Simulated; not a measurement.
# La2Co4, a composed functional: a self-consistent calculation at fixed positions

Program: an electronic-structure code (development build), plane waves with its own PAW datasets. The cell matches entry 1525161 of the Crystallography Open Database, at 0.983 times its volume per atom.

## Input

Lengths are in Å, energies in eV and positions fractional. Keys for the starting density, mixing and convergence are left out.

```yaml
crystal:
  lattice:
    - [0.0, 3.70269572, 3.70269572]
    - [3.70269572, 0.0, 3.70269572]
    - [3.70269572, 3.70269572, 0.0]
  atoms:
    - { symbol: La, position: [0.0, 0.0, 0.0], spin: 0.0 }
    - { symbol: La, position: [0.25, 0.25, 0.25], spin: 0.0 }
    - { symbol: Co, position: [0.625, 0.625, 0.625], spin: 3.0 }
    - { symbol: Co, position: [0.125, 0.625, 0.625], spin: 3.0 }
    - { symbol: Co, position: [0.625, 0.625, 0.125], spin: 3.0 }
    - { symbol: Co, position: [0.625, 0.125, 0.625], spin: 3.0 }
kpoints:
  mp_grid: { grid: [4, 4, 4], shift: [0, 0, 0] }
magnetization:
  spin_polarized: true
scf:
  occupations: { method: fermi_dirac }
hamiltonian:
  pseudopotentials: { kind: paw }
  xc:
    exchange: pbe
    correlation: pbe
    exx: { coeff: 0.18, omega: 0.283 }
basis:
  ecutwfc: 420
```

## Result

- Free energy: -33004.4901 eV per cell, -5500.7484 eV per atom (its zero depends on the PAW datasets)
- Energy extrapolated to zero smearing: -33004.4145 eV per cell
- Valence electrons: 90
- k-points at the start of the run: 8
- Spin: collinear
- Total spin moment of the cell: about 3.5 μB

Electrons near each atom are the smooth valence density's integral over a sphere (radii in Å: La 1.40, Co 1.39). The spheres may overlap, only waves up to 11 Å⁻¹ are summed, and the values aren't ionic charges. The spin moments are the program's own, from other spheres that don't overlap.

| Atom | Electrons | Spin moment, μB |
|---|---|---|
| La 1 | 8.45 | -0.40 |
| La 2 | 8.45 | -0.40 |
| Co 3 | 16.60 | 1.43 |
| Co 4 | 16.60 | 1.43 |
| Co 5 | 16.60 | 1.43 |
| Co 6 | 16.60 | 1.43 |

Long-wave Fourier components of the smooth valence density, as its integral over the cell times exp(-iG·r), in electrons:

| h k l | d, Å | Re | Im |
|---|---|---|---|
| 1 1 1 | 4.276 | -14.1 | -14.1 |
| 0 1 0 | 4.276 | -14.1 | 14.1 |
| 1 0 0 | 4.276 | -14.1 | 14.1 |
| 0 0 1 | 4.276 | -14.1 | 14.1 |
| 1 1 2 | 2.618 | 6.04 | 0.00 |
| 1 2 1 | 2.618 | 6.04 | 0.00 |
| 1 -1 0 | 2.618 | 6.04 | 0.00 |
| 2 1 1 | 2.618 | 6.04 | 0.00 |
| 0 1 -1 | 2.618 | 6.04 | 0.00 |
| 1 0 -1 | 2.618 | 6.04 | 0.00 |
| 0 1 2 | 2.233 | 16.8 | 16.8 |
| 0 2 1 | 2.233 | 16.8 | 16.8 |
| 1 0 2 | 2.233 | 16.8 | 16.8 |
| 1 2 2 | 2.233 | 16.8 | -16.8 |

This state isn't known to be the ground state.
